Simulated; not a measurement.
# Cu2W2O8, PBE +U: a self-consistent calculation at fixed positions

Program: an electronic-structure code (development build), plane waves with its own PAW datasets. The cell matches entry 2101692 of the Crystallography Open Database, at 1.001 times its volume per atom.

## Input

Lengths are in Å, energies in eV and positions fractional. Keys for the starting density, mixing and convergence are left out.

```yaml
crystal:
  lattice:
    - [4.71111295, 0.0, 0.0]
    - [-0.7333164, 5.80095915, 0.0]
    - [-0.21384185, 0.11452848, 4.88053988]
  atoms:
    - { symbol: Cu, position: [0.5065, 0.6608, 0.2555], spin: 1.0 }
    - { symbol: Cu, position: [0.4935, 0.3392, 0.7445], spin: -1.0 }
    - { symbol: W, position: [0.9775, 0.1729, 0.2447], spin: 1.0 }
    - { symbol: W, position: [0.0225, 0.8271, 0.7553], spin: -1.0 }
    - { symbol: O, position: [0.2635, 0.3802, 0.4015] }
    - { symbol: O, position: [0.7365, 0.6198, 0.5985] }
    - { symbol: O, position: [0.2175, 0.909, 0.4465] }
    - { symbol: O, position: [0.7825, 0.091, 0.5535] }
    - { symbol: O, position: [0.7527, 0.3567, 0.0745] }
    - { symbol: O, position: [0.2473, 0.6433, 0.9255] }
    - { symbol: O, position: [0.7845, 0.8778, 0.0729] }
    - { symbol: O, position: [0.2155, 0.1222, 0.9271] }
kpoints:
  mp_grid: { grid: [4, 3, 4], shift: [0.0, 0.5, 0.0] }
magnetization:
  spin_polarized: true
scf:
  occupations: { method: fermi_dirac, width: 0.0964 }
hamiltonian:
  pseudopotentials: { kind: paw }
  xc: pbe
  hubbard:
    projectors: all-electron-ortho-atomic
    sites:
      - { species: Cu, l: d, u_eff: 4.75 }
      - { species: W, l: d, u_eff: 1.18 }
basis:
  ecutwfc: 420
```

## Result

- Free energy: -38554.3130 eV per cell, -3212.8594 eV per atom (its zero depends on the PAW datasets)
- Energy extrapolated to zero smearing: -38554.3129 eV per cell
- Valence electrons: 114
- k-points at the start of the run: 26
- Spin: collinear
- Total spin moment of the cell: about 0.0 μB

Electrons near each atom are the smooth valence density's integral over a sphere (radii in Å: Cu 1.40, W 1.40, O 0.95). The spheres may overlap, only waves up to 11 Å⁻¹ are summed, and the values aren't ionic charges. The spin moments are the program's own, from other spheres that don't overlap.

| Atom | Electrons | Spin moment, μB |
|---|---|---|
| Cu 1 | 18.81 | 0.68 |
| Cu 2 | 18.81 | -0.68 |
| W 3 | 13.63 | 0.00 |
| W 4 | 13.63 | 0.00 |
| O 5 | 5.78 | -0.01 |
| O 6 | 5.78 | 0.01 |
| O 7 | 5.78 | 0.00 |
| O 8 | 5.78 | 0.00 |
| O 9 | 5.79 | -0.04 |
| O 10 | 5.79 | 0.04 |
| O 11 | 5.79 | 0.04 |
| O 12 | 5.79 | -0.04 |

Long-wave Fourier components of the smooth valence density, as its integral over the cell times exp(-iG·r), in electrons:

| h k l | d, Å | Re | Im |
|---|---|---|---|
| 0 1 0 | 5.799 | -5.61 | 0.00 |
| 0 0 1 | 4.880 | -0.17 | 0.00 |
| 1 0 0 | 4.670 | -9.46 | 0.00 |
| 1 -1 0 | 3.881 | 28.1 | 0.00 |
| 0 1 1 | 3.778 | 8.16 | 0.00 |
| 0 1 -1 | 3.692 | -8.75 | 0.00 |
| 1 0 -1 | 3.445 | -1.01 | 0.00 |
| 1 1 0 | 3.435 | 27.7 | 0.00 |
| 1 0 1 | 3.308 | 5.64 | 0.00 |
| 1 -1 -1 | 3.113 | -40.9 | 0.00 |
| 1 -1 1 | 2.967 | 34.8 | 0.00 |
| 0 2 0 | 2.900 | -17.6 | 0.00 |
| 1 1 -1 | 2.830 | 32.7 | 0.00 |
| 1 1 1 | 2.788 | -31.8 | 0.00 |

This state isn't known to be the ground state.
